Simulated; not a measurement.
# DyBrBi2O4, PBE +U: a self-consistent calculation at fixed positions

Program: an electronic-structure code (development build), plane waves with its own PAW datasets. The cell is strained, with displaced atoms. It was generated, and needn't be a real material.

## Input

Lengths are in Å, energies in eV and positions fractional. Keys for the starting density, mixing and convergence are left out.

```yaml
crystal:
  lattice:
    - [3.751092, 0.040384, 0.055236]
    - [0.040384, 3.789011, -0.001408]
    - [0.130432, -0.003325, 9.068013]
  atoms:
    - { symbol: Dy, position: [0.006073, 0.012081, 0.994313], spin: 5.0 }
    - { symbol: Br, position: [0.972626, 0.975306, 0.497254] }
    - { symbol: Bi, position: [0.502372, 0.493794, 0.714318] }
    - { symbol: Bi, position: [0.508329, 0.479717, 0.280256] }
    - { symbol: O, position: [0.504703, 0.987241, 0.836638] }
    - { symbol: O, position: [0.000655, 0.498667, 0.866595] }
    - { symbol: O, position: [0.491874, 0.992102, 0.14295] }
    - { symbol: O, position: [0.006959, 0.497871, 0.151262] }
kpoints:
  mp_grid: { grid: [5, 5, 2], shift: [0.0, 0.0, 0.0] }
magnetization:
  spin_polarized: true
scf:
  occupations: { method: fermi_dirac }
hamiltonian:
  pseudopotentials: { kind: paw }
  xc: pbe
  hubbard:
    projectors: all-electron-ortho-atomic
    sites: [{ species: Dy, l: f, u_eff: 4.58 }]
    double_counting: amf
basis:
  ecutwfc: 420
```

## Result

- Free energy: -40459.9603 eV per cell, -5057.4950 eV per atom (its zero depends on the PAW datasets)
- Energy extrapolated to zero smearing: -40459.9603 eV per cell
- Valence electrons: 81
- k-points at the start of the run: 26
- Spin: collinear
- Total spin moment of the cell: about 1.0 μB

Electrons near each atom are the smooth valence density's integral over a sphere (radii in Å: Dy 1.40, Br 1.40, Bi 1.40, O 0.95). The spheres may overlap, only waves up to 11 Å⁻¹ are summed, and the values aren't ionic charges. The spin moments are the program's own, from other spheres that don't overlap.

| Atom | Electrons | Spin moment, μB |
|---|---|---|
| Dy 1 | 17.99 | 0.97 |
| Br 2 | 6.12 | 0.00 |
| Bi 3 | 12.75 | 0.00 |
| Bi 4 | 12.78 | 0.00 |
| O 5 | 5.73 | 0.00 |
| O 6 | 5.72 | 0.00 |
| O 7 | 5.71 | 0.00 |
| O 8 | 5.72 | 0.00 |

Eigenvalues of the Hubbard occupation matrices (spin up; spin down):

- Dy 1 4f: 0.01 0.02 1.00 1.00 1.00 1.00 1.00; 0.01 0.01 0.03 1.00 1.00 1.00 1.00

Long-wave Fourier components of the smooth valence density, as the integral over the cell of the density times exp(-iG·r), in electrons:

| h k l | d, Å | Re | Im |
|---|---|---|---|
| 0 0 1 | 9.065 | 20.7 | 0.46 |
| 0 0 2 | 4.533 | -5.29 | 0.39 |
| 0 1 0 | 3.788 | -0.66 | -1.51 |
| 1 0 0 | 3.749 | -0.67 | 0.42 |
| 1 0 1 | 3.501 | 14.5 | -1.73 |
| 0 1 -1 | 3.497 | 14.4 | -2.18 |
| 0 1 1 | 3.494 | 12.6 | 0.13 |
| 1 0 -1 | 3.429 | 14.7 | -1.24 |
| 0 0 3 | 3.022 | 2.14 | 1.36 |
| 1 0 2 | 2.931 | 29.6 | 1.66 |
| 0 1 -2 | 2.909 | 27.4 | -0.35 |
| 0 1 2 | 2.905 | 27.7 | 1.27 |
| 1 0 -2 | 2.849 | 29.8 | -2.42 |
| 1 1 0 | 2.694 | 10.8 | -0.41 |

This state isn't known to be the ground state. An open f shell has many self-consistent states, and a run often ends in a higher one.
